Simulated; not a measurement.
# Cl4Bi2Ag2S2, PBE: a self-consistent calculation at fixed positions

Program: an electronic-structure code (development build), plane waves with its own PAW datasets. The cell matches entry 1509234 of the Crystallography Open Database, at 1.020 times its volume per atom.

## Input

Lengths are in Å, energies in eV and positions fractional. Keys for the starting density, mixing and convergence are left out.

```yaml
crystal:
  lattice:
    - [3.997883, 0.0, 0.0]
    - [1.998942, -6.902414, 0.0]
    - [0.0, 0.0, -8.883737]
  atoms:
    - { symbol: Cl, position: [0.34378, 0.31244, 0.43785] }
    - { symbol: Cl, position: [0.65622, 0.68756, 0.93785] }
    - { symbol: Cl, position: [0.65622, 0.68756, 0.56215] }
    - { symbol: Cl, position: [0.34378, 0.31244, 0.06215] }
    - { symbol: Bi, position: [0.29152, 0.41696, 0.75] }
    - { symbol: Bi, position: [0.70848, 0.58304, 0.25] }
    - { symbol: Ag, position: [0.0, 0.0, 0.5] }
    - { symbol: Ag, position: [0.0, 0.0, 0.0] }
    - { symbol: S, position: [0.91903, 0.16194, 0.75] }
    - { symbol: S, position: [0.08097, 0.83806, 0.25] }
kpoints:
  mp_grid: { grid: [5, 3, 2], shift: [0.5, 0.5, 0.5] }
magnetization:
  spin_polarized: false
scf:
  occupations: { method: fermi_dirac }
  lower_state_search: "off"
hamiltonian:
  pseudopotentials: { kind: paw }
  xc: pbe
basis:
  ecutwfc: 420
```

## Result

- Free energy: -46102.4234 eV per cell, -4610.2423 eV per atom (its zero depends on the PAW datasets)
- Energy extrapolated to zero smearing: -46102.4233 eV per cell
- Valence electrons: 108
- k-points at the start of the run: 8
- Spin: not polarised

Electrons near each atom are the smooth valence density's integral over a sphere (radii in Å: Cl 1.28, Bi 1.40, Ag 1.40, S 1.32). The spheres may overlap, only waves up to 11 Å⁻¹ are summed, and the values aren't ionic charges.

| Atom | Electrons |
|---|---|
| Cl 1 | 6.17 |
| Cl 2 | 6.17 |
| Cl 3 | 6.17 |
| Cl 4 | 6.17 |
| Bi 5 | 12.55 |
| Bi 6 | 12.55 |
| Ag 7 | 17.96 |
| Ag 8 | 17.96 |
| S 9 | 5.35 |
| S 10 | 5.35 |

Long-wave Fourier components of the smooth valence density, as its integral over the cell times exp(-iG·r), in electrons:

| h k l | d, Å | Re | Im |
|---|---|---|---|
| 0 1 0 | 6.902 | 8.54 | 0.00 |
| 0 1 1 | 5.451 | 11.7 | 0.00 |
| 0 1 -1 | 5.451 | -11.7 | 0.00 |
| 0 0 2 | 4.442 | 16.3 | 0.00 |
| 1 0 0 | 3.840 | 20.4 | 0.00 |
| 1 1 0 | 3.840 | 20.4 | 0.00 |
| 0 1 2 | 3.735 | 36.6 | 0.00 |
| 0 1 -2 | 3.735 | 36.6 | 0.00 |
| 1 0 1 | 3.525 | 8.82 | 0.00 |
| 1 0 -1 | 3.525 | -8.82 | 0.00 |
| 1 1 1 | 3.525 | -8.82 | 0.00 |
| 1 1 -1 | 3.525 | 8.82 | 0.00 |
| 0 2 0 | 3.451 | 21.9 | 0.00 |
| 0 2 1 | 3.217 | -5.14 | 0.00 |

This state isn't known to be the ground state.
